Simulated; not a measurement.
# Dy2O4H4, PBE: a self-consistent calculation at fixed positions

Program: an electronic-structure code (development build), plane waves with its own PAW datasets. The cell is a known structure type with other elements put in, at an estimated volume. It was generated, and needn't be a real material.

## Input

Lengths are in Å, energies in eV and positions fractional. Keys for the starting density, mixing and convergence are left out.

```yaml
crystal:
  lattice:
    - [3.45475042, 0.0, 0.0]
    - [1.72737521, -7.05016612, 0.0]
    - [0.0, 0.0, -4.36176269]
  atoms:
    - { symbol: Dy, position: [0.6863, 0.6274, 0.75] }
    - { symbol: Dy, position: [0.3137, 0.3726, 0.25] }
    - { symbol: O, position: [0.2842, 0.4316, 0.75] }
    - { symbol: O, position: [0.7158, 0.5684, 0.25] }
    - { symbol: O, position: [0.0724, 0.8552, 0.75] }
    - { symbol: O, position: [0.9276, 0.1448, 0.25] }
    - { symbol: H, position: [0.006582, 0.986836, 0.618251] }
    - { symbol: H, position: [0.993418, 0.013164, 0.118251] }
    - { symbol: H, position: [0.993418, 0.013164, 0.381749] }
    - { symbol: H, position: [0.006582, 0.986836, 0.881749] }
kpoints:
  mp_grid: { grid: [5, 3, 4], shift: [0.0, 0.0, 0.5] }
magnetization:
  spin_polarized: true
scf:
  occupations: { method: fermi_dirac, width: 0.0169 }
hamiltonian:
  pseudopotentials: { kind: paw }
  xc: pbe
basis:
  ecutwfc: 420
```

## Result

- Free energy: -23546.5194 eV per cell, -2354.6519 eV per atom (its zero depends on the PAW datasets)
- Energy extrapolated to zero smearing: -23546.5141 eV per cell
- Valence electrons: 68
- k-points at the start of the run: 30 (the crystal's symmetry wasn't imposed)
- Spin: collinear
- Total spin moment of the cell: about 9.2 μB

Electrons near each atom are the smooth valence density's integral over a sphere (radii in Å: Dy 1.40, O 0.95, H 0.66). The spheres may overlap, only waves up to 11 Å⁻¹ are summed, and the values aren't ionic charges. The spin moments are the program's own, from other spheres that don't overlap.

| Atom | Electrons | Spin moment, μB |
|---|---|---|
| Dy 1 | 18.18 | 4.52 |
| Dy 2 | 18.18 | 4.52 |
| O 3 | 5.77 | 0.02 |
| O 4 | 5.77 | 0.02 |
| O 5 | 5.86 | -0.01 |
| O 6 | 5.86 | -0.01 |
| H 7 | 0.90 | 0.00 |
| H 8 | 0.90 | 0.00 |
| H 9 | 0.90 | 0.00 |
| H 10 | 0.90 | 0.00 |

Long-wave Fourier components of the smooth valence density, as its integral over the cell times exp(-iG·r), in electrons:

| h k l | d, Å | Re | Im |
|---|---|---|---|
| 0 1 0 | 7.050 | -25.1 | 0.00 |
| 0 1 1 | 3.709 | -24.4 | 0.00 |
| 0 1 -1 | 3.709 | 24.4 | 0.00 |
| 0 2 0 | 3.525 | 5.81 | 0.00 |
| 1 0 0 | 3.356 | -1.77 | 0.00 |
| 1 1 0 | 3.356 | -1.77 | 0.00 |
| 1 2 0 | 2.784 | 31.4 | 0.00 |
| 1 -1 0 | 2.784 | 31.4 | 0.00 |
| 0 2 1 | 2.742 | 8.86 | 0.00 |
| 0 2 -1 | 2.742 | -8.87 | 0.00 |
| 1 0 1 | 2.660 | -9.49 | 0.00 |
| 1 0 -1 | 2.660 | 9.50 | 0.00 |
| 1 1 1 | 2.660 | 9.50 | 0.00 |
| 1 1 -1 | 2.660 | -9.49 | 0.00 |

This state isn't known to be the ground state. An open f shell has many self-consistent states, and a run often ends in a higher one.
